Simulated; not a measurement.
# Fe2C2O6, PBE: a self-consistent calculation at fixed positions

Program: an electronic-structure code (development build), plane waves with its own PAW datasets. The cell is disordered. It was generated, and needn't be a real material.

## Input

Lengths are in Å, energies in eV and positions fractional. Keys for the starting density, mixing and convergence are left out.

```yaml
crystal:
  lattice:
    - [3.9835, 0.326326, -0.507189]
    - [-0.341283, 5.16513, -0.894354]
    - [0.476331, 0.013225, 5.155528]
  atoms:
    - { symbol: Fe, position: [0.61416, 0.170237, 0.533389] }
    - { symbol: Fe, position: [0.474361, 0.690168, 0.896772] }
    - { symbol: C, position: [0.152628, 0.270871, 0.852678] }
    - { symbol: C, position: [0.076061, 0.481076, 0.547979] }
    - { symbol: O, position: [0.078612, 0.539608, 0.175252] }
    - { symbol: O, position: [0.716365, 0.300102, 0.11377] }
    - { symbol: O, position: [0.124328, 0.905124, 0.457132] }
    - { symbol: O, position: [0.638628, 0.612469, 0.41099] }
    - { symbol: O, position: [0.957317, 0.918423, 0.80632] }
    - { symbol: O, position: [0.116744, 0.07691, 0.153788] }
kpoints:
  mp_grid: { grid: [5, 4, 4], shift: [0.5, 0.5, 0.0] }
magnetization:
  spin_polarized: false
scf:
  occupations: { method: fermi_dirac }
  lower_state_search: "off"
hamiltonian:
  pseudopotentials: { kind: paw }
  xc: pbe
basis:
  ecutwfc: 420
```

## Result

- Free energy: -12831.8338 eV per cell, -1283.1834 eV per atom (its zero depends on the PAW datasets)
- Energy extrapolated to zero smearing: -12831.5441 eV per cell
- Valence electrons: 76
- k-points at the start of the run: 40
- Spin: not polarised

Electrons near each atom are the smooth valence density's integral over a sphere (radii in Å: Fe 1.40, C 1.06, O 0.95). The spheres may overlap, only waves up to 11 Å⁻¹ are summed, and the values aren't ionic charges.

| Atom | Electrons |
|---|---|
| Fe 1 | 14.87 |
| Fe 2 | 14.80 |
| C 3 | 3.09 |
| C 4 | 3.06 |
| O 5 | 5.28 |
| O 6 | 5.25 |
| O 7 | 5.27 |
| O 8 | 5.27 |
| O 9 | 5.32 |
| O 10 | 5.27 |

Long-wave Fourier components of the smooth valence density, as its integral over the cell times exp(-iG·r), in electrons:

| h k l | d, Å | Re | Im |
|---|---|---|---|
| 0 1 0 | 5.171 | 0.86 | 0.06 |
| 0 0 1 | 5.097 | -2.05 | 2.84 |
| 1 0 0 | 4.025 | -6.34 | 3.61 |
| 0 1 -1 | 3.989 | -1.23 | 6.40 |
| 0 1 1 | 3.353 | -13.1 | 13.5 |
| 1 1 0 | 3.226 | 14.7 | -2.51 |
| 1 0 -1 | 3.203 | 2.39 | 0.14 |
| 1 -1 0 | 3.129 | -2.83 | 1.65 |
| 1 0 1 | 3.116 | 1.82 | -15.8 |
| 1 1 -1 | 2.901 | 4.72 | -17.7 |
| 1 -1 1 | 2.770 | 0.26 | 17.9 |
| 0 2 0 | 2.586 | -6.80 | -14.6 |
| 1 1 1 | 2.579 | 0.44 | -11.6 |
| 1 -1 -1 | 2.574 | 16.8 | 9.86 |

This state isn't known to be the ground state.
